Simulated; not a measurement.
# Se2SmAl, PBE with spin-orbit coupling: a self-consistent calculation at fixed positions

Program: an electronic-structure code (development build), plane waves with its own PAW datasets. The cell is a known structure type with other elements put in, at an estimated volume. It was generated, and needn't be a real material.

## Input

Lengths are in Å, energies in eV and positions fractional. Keys for the starting density, mixing and convergence are left out.

```yaml
crystal:
  lattice:
    - [1.96661, 3.406266, 0.0]
    - [-1.96661, 3.406266, 0.0]
    - [0.0, -2.270844, 7.243845]
  atoms:
    - { symbol: Se, position: [0.2337, 0.2337, 0.7011] }
    - { symbol: Se, position: [0.7663, 0.7663, 0.2989] }
    - { symbol: Sm, position: [0.5, 0.5, 0.5], spin: 5, spin_axis: [0.0, -0.29913, 0.95421] }
    - { symbol: Al, position: [0.0, 0.0, 0.0] }
kpoints:
  mp_grid: { grid: [5, 5, 3], shift: [0.5, 0.5, 0.0] }
magnetization:
  noncollinear: true
  spin_orbit: true
scf:
  occupations: { method: fermi_dirac }
hamiltonian:
  pseudopotentials: { kind: paw_fr }
  xc: pbe
basis:
  ecutwfc: 420
```

## Result

- Free energy: -19732.0864 eV per cell, -4933.0216 eV per atom (its zero depends on the PAW datasets)
- Energy extrapolated to zero smearing: -19731.9773 eV per cell
- Valence electrons: 51
- k-points at the start of the run: 24
- Spin: spinor wavefunctions
- Total spin moment of the cell: about (0.0, -5.1, 0.8) μB

Electrons near each atom are the smooth valence density's integral over a sphere (radii in Å: Se 1.40, Sm 1.40, Al 1.40). The spheres may overlap, only waves up to 11 Å⁻¹ are summed, and the values aren't ionic charges. The spin moments are the program's own, under a smooth weight round each atom that overlaps its neighbours', so an atom can show some of a neighbour's spin and they needn't add up to the total.

| Atom | Electrons | Spin moment (x, y, z), μB |
|---|---|---|
| Se 1 | 15.22 | 0.00, 0.05, -0.01 |
| Se 2 | 15.22 | 0.00, 0.05, -0.01 |
| Sm 3 | 14.00 | 0.00, -4.90, 0.80 |
| Al 4 | 1.59 | 0.00, 0.02, 0.00 |

Long-wave Fourier components of the smooth valence density, as its integral over the cell times exp(-iG·r), in electrons:

| h k l | d, Å | Re | Im |
|---|---|---|---|
| 0 0 1 | 7.244 | -20.9 | 0.00 |
| 0 0 2 | 3.622 | -8.78 | 0.00 |
| 0 1 0 | 3.365 | -6.54 | 0.00 |
| 1 0 0 | 3.365 | -6.54 | 0.00 |
| 1 1 -1 | 3.365 | -6.54 | 0.00 |
| 0 1 -1 | 3.250 | -12.5 | 0.00 |
| 1 0 -1 | 3.250 | -12.5 | 0.00 |
| 1 1 0 | 3.250 | -12.5 | 0.00 |
| 0 1 1 | 2.886 | 28.3 | 0.00 |
| 1 0 1 | 2.886 | 28.3 | 0.00 |
| 1 1 -2 | 2.886 | 28.3 | 0.00 |
| 0 1 -2 | 2.681 | 2.41 | 0.00 |
| 1 0 -2 | 2.681 | 2.41 | 0.00 |
| 1 1 1 | 2.681 | 2.41 | 0.00 |

This state isn't known to be the ground state. An open f shell has many self-consistent states, and a run often ends in a higher one.
